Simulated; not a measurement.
# La4Zn4, PBEsol: a self-consistent calculation at fixed positions

Program: an electronic-structure code (development build), plane waves with its own PAW datasets. The cell is a slab in vacuum. It was generated, and needn't be a real material.

## Input

Lengths are in Å, energies in eV and positions fractional. Keys for the starting density, mixing and convergence are left out.

```yaml
crystal:
  lattice:
    - [5.268695, 0.0, 0.0]
    - [0.007827, 3.623645, 0.0]
    - [0.0, 0.0, 25.02169156]
  atoms:
    - { symbol: La, position: [0.267154, 0.967418, 0.33970525] }
    - { symbol: La, position: [0.750476, 0.988369, 0.44946235] }
    - { symbol: La, position: [0.271118, 0.002063, 0.55531914] }
    - { symbol: La, position: [0.765988, 0.985644, 0.65988865] }
    - { symbol: Zn, position: [0.762947, 0.500574, 0.34522055] }
    - { symbol: Zn, position: [0.252228, 0.501636, 0.44564515] }
    - { symbol: Zn, position: [0.767438, 0.528592, 0.55874435] }
    - { symbol: Zn, position: [0.259781, 0.522844, 0.66029475] }
kpoints:
  mp_grid: { grid: [4, 5, 1], shift: [0.5, 0.5, 0.0] }
magnetization:
  spin_polarized: false
scf:
  occupations: { method: fermi_dirac }
hamiltonian:
  pseudopotentials: { kind: paw }
  xc: pbesol
efield:
  axis: 3
  dipole_correction: true
basis:
  ecutwfc: 420
```

## Result

- Free energy: -37768.7838 eV per cell, -4721.0980 eV per atom (its zero depends on the PAW datasets)
- Energy extrapolated to zero smearing: -37768.6507 eV per cell
- Valence electrons: 92
- k-points at the start of the run: 10
- Spin: not polarised

Electrons near each atom are the smooth valence density's integral over a sphere (radii in Å: La 1.40, Zn 1.40). The spheres may overlap, only waves up to 11 Å⁻¹ are summed, and the values aren't ionic charges.

| Atom | Electrons |
|---|---|
| La 1 | 8.23 |
| La 2 | 8.26 |
| La 3 | 8.26 |
| La 4 | 8.24 |
| Zn 5 | 11.15 |
| Zn 6 | 11.20 |
| Zn 7 | 11.24 |
| Zn 8 | 11.14 |

Long-wave Fourier components of the smooth valence density, as its integral over the cell times exp(-iG·r), in electrons:

| h k l | d, Å | Re | Im |
|---|---|---|---|
| 0 0 1 | 25.022 | -67.5 | 0.83 |
| 0 0 2 | 12.511 | 15.9 | -0.67 |
| 0 0 3 | 8.341 | 19.9 | -0.18 |
| 0 0 4 | 6.255 | -18.5 | 0.55 |
| 1 0 0 | 5.269 | 0.18 | 0.02 |
| 1 0 1 | 5.156 | 2.66 | -0.13 |
| 1 0 -1 | 5.156 | -2.92 | -0.47 |
| 0 0 5 | 5.004 | -3.67 | 0.00 |
| 1 0 2 | 4.856 | -1.37 | 0.34 |
| 1 0 -2 | 4.856 | 1.37 | 0.81 |
| 1 0 3 | 4.454 | -4.88 | 0.32 |
| 1 0 -3 | 4.454 | 5.19 | -0.24 |
| 0 0 6 | 4.170 | 15.1 | -0.49 |
| 1 0 4 | 4.030 | 12.4 | -1.81 |

This state isn't known to be the ground state.
